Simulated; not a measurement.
# Pb4Se4, PBE: a self-consistent calculation at fixed positions

Program: an electronic-structure code (development build), plane waves with its own PAW datasets. The cell is a known structure type with other elements put in, then strained and with its atoms displaced. It was generated, and needn't be a real material.

## Input

Lengths are in Å, energies in eV and positions fractional. Keys for the starting density, mixing and convergence are left out.

```yaml
crystal:
  lattice:
    - [-3.924387, 4.072547, 3.510231]
    - [4.114958, -4.028685, 3.678318]
    - [4.045242, 4.149541, -3.459978]
  atoms:
    - { symbol: Pb, position: [0.228049, 0.22814, 0.999972] }
    - { symbol: Pb, position: [0.751544, 0.761221, 0.984768] }
    - { symbol: Pb, position: [0.751786, 0.241189, 0.468262] }
    - { symbol: Pb, position: [0.31922, 0.793825, 0.530084] }
    - { symbol: Se, position: [0.733113, 0.209064, 0.881071] }
    - { symbol: Se, position: [0.191973, 0.346725, 0.503502] }
    - { symbol: Se, position: [0.378471, 0.831179, 0.137349] }
    - { symbol: Se, position: [0.848767, 0.630752, 0.458902] }
kpoints:
  mp_grid: { grid: [4, 3, 3], shift: [0.5, 0.5, 0.5] }
magnetization:
  spin_polarized: false
scf:
  occupations: { method: fermi_dirac }
  lower_state_search: "off"
hamiltonian:
  pseudopotentials: { kind: paw }
  xc: pbe
basis:
  ecutwfc: 420
```

## Result

- Free energy: -69502.3303 eV per cell, -8687.7913 eV per atom (its zero depends on the PAW datasets)
- Energy extrapolated to zero smearing: -69502.2642 eV per cell
- Valence electrons: 120
- k-points at the start of the run: 18
- Spin: not polarised

Electrons near each atom are the smooth valence density's integral over a sphere (radii in Å: Pb 1.40, Se 1.40). The spheres may overlap, only waves up to 11 Å⁻¹ are summed, and the values aren't ionic charges.

| Atom | Electrons |
|---|---|
| Pb 1 | 11.80 |
| Pb 2 | 11.80 |
| Pb 3 | 12.18 |
| Pb 4 | 12.06 |
| Se 5 | 14.91 |
| Se 6 | 14.97 |
| Se 7 | 14.96 |
| Se 8 | 15.06 |

Long-wave Fourier components of the smooth valence density, as its integral over the cell times exp(-iG·r), in electrons:

| h k l | d, Å | Re | Im |
|---|---|---|---|
| 0 0 1 | 5.873 | -8.04 | -3.51 |
| 1 -1 0 | 5.705 | -16.7 | 7.38 |
| 0 1 0 | 5.535 | -1.22 | -2.91 |
| 1 0 0 | 5.437 | -1.38 | 3.74 |
| 0 1 -1 | 5.378 | 6.89 | -0.04 |
| 1 0 -1 | 5.251 | -3.81 | 1.23 |
| 1 -1 1 | 4.109 | 8.80 | 5.11 |
| 1 -1 -1 | 4.074 | 12.9 | 2.65 |
| 1 1 -1 | 3.590 | 12.8 | -9.20 |
| 0 1 1 | 3.358 | 33.2 | -0.09 |
| 1 0 1 | 3.345 | -21.6 | 7.52 |
| 1 -2 0 | 3.280 | -28.1 | 6.61 |
| 1 -2 1 | 3.256 | 34.9 | -5.04 |
| 0 1 -2 | 3.253 | -30.6 | 1.93 |

This state isn't known to be the ground state.
